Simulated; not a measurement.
# As4Nd2Os4, a composed functional +U: a self-consistent calculation at fixed positions

Program: an electronic-structure code (development build), plane waves with its own PAW datasets. The cell is a known structure type with other elements put in, then strained and with its atoms displaced. It was generated, and needn't be a real material.

## Input

Lengths are in Å, energies in eV and positions fractional. Keys for the starting density, mixing and convergence are left out.

```yaml
crystal:
  lattice:
    - [4.09657, 0.078092, -0.05319]
    - [0.078092, 4.161966, -0.092921]
    - [-0.129591, -0.226389, 10.092199]
  atoms:
    - { symbol: As, position: [0.720973, 0.262453, 0.497519] }
    - { symbol: As, position: [0.241145, 0.754658, 0.501094] }
    - { symbol: As, position: [0.279051, 0.258311, 0.876724] }
    - { symbol: As, position: [0.777034, 0.761398, 0.129572] }
    - { symbol: Nd, position: [0.236569, 0.239598, 0.245463] }
    - { symbol: Nd, position: [0.751992, 0.763332, 0.760503] }
    - { symbol: Os, position: [0.754248, 0.230215, 0.005434] }
    - { symbol: Os, position: [0.266943, 0.723059, 0.989784] }
    - { symbol: Os, position: [0.239002, 0.255624, 0.634069] }
    - { symbol: Os, position: [0.765475, 0.764686, 0.373881] }
kpoints:
  mp_grid: { grid: [5, 4, 2], shift: [0.5, 0.0, 0.5] }
magnetization:
  spin_polarized: false
scf:
  occupations: { method: fermi_dirac }
hamiltonian:
  pseudopotentials: { kind: paw }
  xc:
    exchange: { pbe: { weight: 1.0, kappa: 0.526, mu: 0.1622 } }
    correlation: lyp
  hubbard:
    projectors: all-electron-ortho-atomic
    sites: [{ species: As, l: p, u_eff: 6.23 }]
basis:
  ecutwfc: 420
```

## Result

- Free energy: -78890.6638 eV per cell, -7889.0664 eV per atom (its zero depends on the PAW datasets)
- Energy extrapolated to zero smearing: -78890.1410 eV per cell
- Valence electrons: 152
- k-points at the start of the run: 20
- Spin: not polarised

Electrons near each atom are the smooth valence density's integral over a sphere (radii in Å: As 1.40, Nd 1.40, Os 1.40). The spheres may overlap, only waves up to 11 Å⁻¹ are summed, and the values aren't ionic charges.

| Atom | Electrons |
|---|---|
| As 1 | 14.71 |
| As 2 | 14.74 |
| As 3 | 15.16 |
| As 4 | 14.87 |
| Nd 5 | 11.62 |
| Nd 6 | 11.64 |
| Os 7 | 15.22 |
| Os 8 | 15.27 |
| Os 9 | 15.18 |
| Os 10 | 15.28 |

Eigenvalues of the Hubbard occupation matrices (for one spin):

- As 1 4p: 0.53 0.56 0.61
- As 2 4p: 0.53 0.56 0.61
- As 3 4p: 0.56 0.58 0.60
- As 4 4p: 0.58 0.59 0.59

Long-wave Fourier components of the smooth valence density, as its integral over the cell times exp(-iG·r), in electrons:

| h k l | d, Å | Re | Im |
|---|---|---|---|
| 0 0 1 | 10.082 | 2.16 | 0.43 |
| 0 0 2 | 5.041 | 28.6 | 1.89 |
| 0 1 0 | 4.157 | 1.17 | -0.10 |
| 1 0 0 | 4.093 | 0.26 | -0.07 |
| 0 1 -1 | 3.904 | -14.7 | 1.56 |
| 1 0 -1 | 3.826 | -17.8 | 3.63 |
| 0 1 1 | 3.785 | 14.2 | -2.55 |
| 1 0 1 | 3.761 | 16.0 | -3.85 |
| 0 0 3 | 3.361 | -3.66 | 0.52 |
| 0 1 -2 | 3.279 | -0.58 | 0.43 |
| 1 0 -2 | 3.217 | -4.36 | 3.77 |
| 1 0 2 | 3.140 | -1.50 | -3.45 |
| 0 1 2 | 3.140 | -3.13 | -0.19 |
| 1 1 0 | 2.972 | -12.1 | 8.64 |

This state isn't known to be the ground state.
